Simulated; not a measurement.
# Hf2Hg4, a composed functional: a self-consistent calculation at fixed positions

Program: an electronic-structure code (development build), plane waves with its own PAW datasets. The cell is disordered. It was generated, and needn't be a real material.

## Input

Lengths are in Å, energies in eV and positions fractional. Keys for the starting density, mixing and convergence are left out.

```yaml
crystal:
  lattice:
    - [5.857018, 0.21961, -0.822825]
    - [0.314731, 4.643105, -0.795506]
    - [-0.283105, 0.349994, 5.869509]
  atoms:
    - { symbol: Hf, position: [0.344808, 0.617151, 0.780391] }
    - { symbol: Hf, position: [0.679964, 0.102575, 0.060601] }
    - { symbol: Hg, position: [0.959899, 0.053173, 0.611148] }
    - { symbol: Hg, position: [0.476009, 0.07566, 0.502694] }
    - { symbol: Hg, position: [0.143065, 0.764181, 0.227083] }
    - { symbol: Hg, position: [0.734606, 0.558622, 0.474551] }
kpoints:
  mp_grid: { grid: [3, 4, 3], shift: [0.0, 0.5, 0.5] }
magnetization:
  spin_polarized: false
scf:
  occupations: { method: fermi_dirac, width: 0.0499 }
  lower_state_search: "off"
hamiltonian:
  pseudopotentials: { kind: paw }
  xc: { exchange: r2scan, correlation: pbe }
basis:
  ecutwfc: 500
```

## Result

- Free energy: -86761.8436 eV per cell, -14460.3073 eV per atom (its zero depends on the PAW datasets)
- Energy extrapolated to zero smearing: -86761.8270 eV per cell
- Valence electrons: 132
- k-points at the start of the run: 18
- Spin: not polarised

Electrons near each atom are the smooth valence density's integral over a sphere (radii in Å: Hf 1.40, Hg 1.40). The spheres may overlap, only waves up to 11 Å⁻¹ are summed, and the values aren't ionic charges.

| Atom | Electrons |
|---|---|
| Hf 1 | 23.66 |
| Hf 2 | 23.60 |
| Hg 3 | 18.72 |
| Hg 4 | 18.77 |
| Hg 5 | 18.62 |
| Hg 6 | 18.70 |

Long-wave Fourier components of the smooth valence density, as its integral over the cell times exp(-iG·r), in electrons:

| h k l | d, Å | Re | Im |
|---|---|---|---|
| 1 0 0 | 5.784 | -13.8 | 7.14 |
| 0 0 1 | 5.762 | -19.7 | 5.45 |
| 0 1 0 | 4.664 | 17.3 | 10.8 |
| 1 0 -1 | 4.487 | -15.7 | 4.52 |
| 1 1 0 | 3.838 | 32.3 | 21.3 |
| 0 1 -1 | 3.800 | 0.62 | 8.97 |
| 1 0 1 | 3.770 | 7.54 | -11.0 |
| 1 1 -1 | 3.517 | 6.32 | 14.5 |
| 0 1 1 | 3.473 | 2.79 | -10.8 |
| 1 -1 0 | 3.453 | -22.6 | 4.72 |
| 1 -1 -1 | 3.009 | 9.11 | 4.62 |
| 1 1 1 | 2.946 | 21.0 | 38.8 |
| 1 -1 1 | 2.918 | -46.6 | 39.5 |
| 2 0 0 | 2.892 | -9.18 | -2.10 |

This state isn't known to be the ground state.
